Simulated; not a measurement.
# Cd2Se4O10, r2SCAN: a self-consistent calculation at fixed positions

Program: an electronic-structure code (development build), plane waves with its own PAW datasets. The cell is a slab in vacuum. It was generated, and needn't be a real material.

## Input

Lengths are in Å, energies in eV and positions fractional. Keys for the starting density, mixing and convergence are left out.

```yaml
crystal:
  lattice:
    - [10.468009, 0.0, 0.0]
    - [-0.460933, -6.953913, 0.0]
    - [0.0, 0.0, 19.85555406]
  atoms:
    - { symbol: Cd, position: [0.344206, 0.243174, 0.50513959] }
    - { symbol: Cd, position: [0.026566, 0.348222, 0.55916519] }
    - { symbol: Se, position: [0.013952, 0.825002, 0.52038328] }
    - { symbol: Se, position: [0.745597, 0.559449, 0.50285942] }
    - { symbol: Se, position: [0.361466, 0.785482, 0.54698142] }
    - { symbol: Se, position: [0.629441, 0.072995, 0.55524099] }
    - { symbol: O, position: [0.06655, 0.665496, 0.56099288] }
    - { symbol: O, position: [0.832007, 0.366552, 0.50263255] }
    - { symbol: O, position: [0.308376, 0.937627, 0.498967] }
    - { symbol: O, position: [0.551734, 0.231373, 0.55561657] }
    - { symbol: O, position: [0.997928, 0.029533, 0.57190819] }
    - { symbol: O, position: [0.685243, 0.579325, 0.42809181] }
    - { symbol: O, position: [0.382525, 0.587286, 0.49217162] }
    - { symbol: O, position: [0.149318, 0.317889, 0.46230829] }
    - { symbol: O, position: [0.854932, 0.759349, 0.50454858] }
    - { symbol: O, position: [0.526274, 0.832206, 0.55962529] }
kpoints:
  mp_grid: { grid: [2, 3, 1], shift: [0.0, 0.0, 0.0] }
magnetization:
  spin_polarized: false
scf:
  occupations: { method: methfessel_paxton, width: 0.1791 }
  lower_state_search: "off"
hamiltonian:
  pseudopotentials: { kind: paw }
  xc: r2scan
efield:
  axis: 3
  dipole_correction: true
  amplitude: 0.219
basis:
  ecutwfc: 500
```

## Result

- Free energy: -44112.3255 eV per cell, -2757.0203 eV per atom (its zero depends on the PAW datasets)
- Energy extrapolated to zero smearing: -44112.3062 eV per cell
- Valence electrons: 164
- k-points at the start of the run: 4
- Spin: not polarised

Electrons near each atom are the smooth valence density's integral over a sphere (radii in Å: Cd 1.40, Se 1.40, O 0.95). The spheres may overlap, only waves up to 11 Å⁻¹ are summed, and the values aren't ionic charges.

| Atom | Electrons |
|---|---|
| Cd 1 | 18.52 |
| Cd 2 | 18.52 |
| Se 3 | 17.31 |
| Se 4 | 17.05 |
| Se 5 | 16.97 |
| Se 6 | 16.79 |
| O 7 | 6.03 |
| O 8 | 5.76 |
| O 9 | 5.94 |
| O 10 | 6.19 |
| O 11 | 5.67 |
| O 12 | 5.74 |
| O 13 | 5.60 |
| O 14 | 5.36 |
| O 15 | 5.91 |
| O 16 | 5.73 |

Long-wave Fourier components of the smooth valence density, as its integral over the cell times exp(-iG·r), in electrons:

| h k l | d, Å | Re | Im |
|---|---|---|---|
| 0 0 1 | 19.856 | -157 | 24.7 |
| 1 0 0 | 10.445 | 3.94 | -4.15 |
| 0 0 2 | 9.928 | 136 | -45.3 |
| 1 0 1 | 9.244 | -1.60 | 7.64 |
| 1 0 -1 | 9.244 | -5.28 | 1.33 |
| 1 0 2 | 7.196 | -1.08 | -10.8 |
| 1 0 -2 | 7.196 | 5.24 | 0.09 |
| 0 1 0 | 6.954 | -4.95 | 0.43 |
| 0 0 3 | 6.619 | -107 | 58.6 |
| 0 1 1 | 6.563 | 6.13 | 7.18 |
| 0 1 -1 | 6.563 | 4.23 | -8.47 |
| 1 -1 0 | 5.973 | -7.32 | -12.4 |
| 1 -1 1 | 5.720 | -0.38 | 0.66 |
| 1 -1 -1 | 5.720 | 12.4 | 26.4 |

This state isn't known to be the ground state.
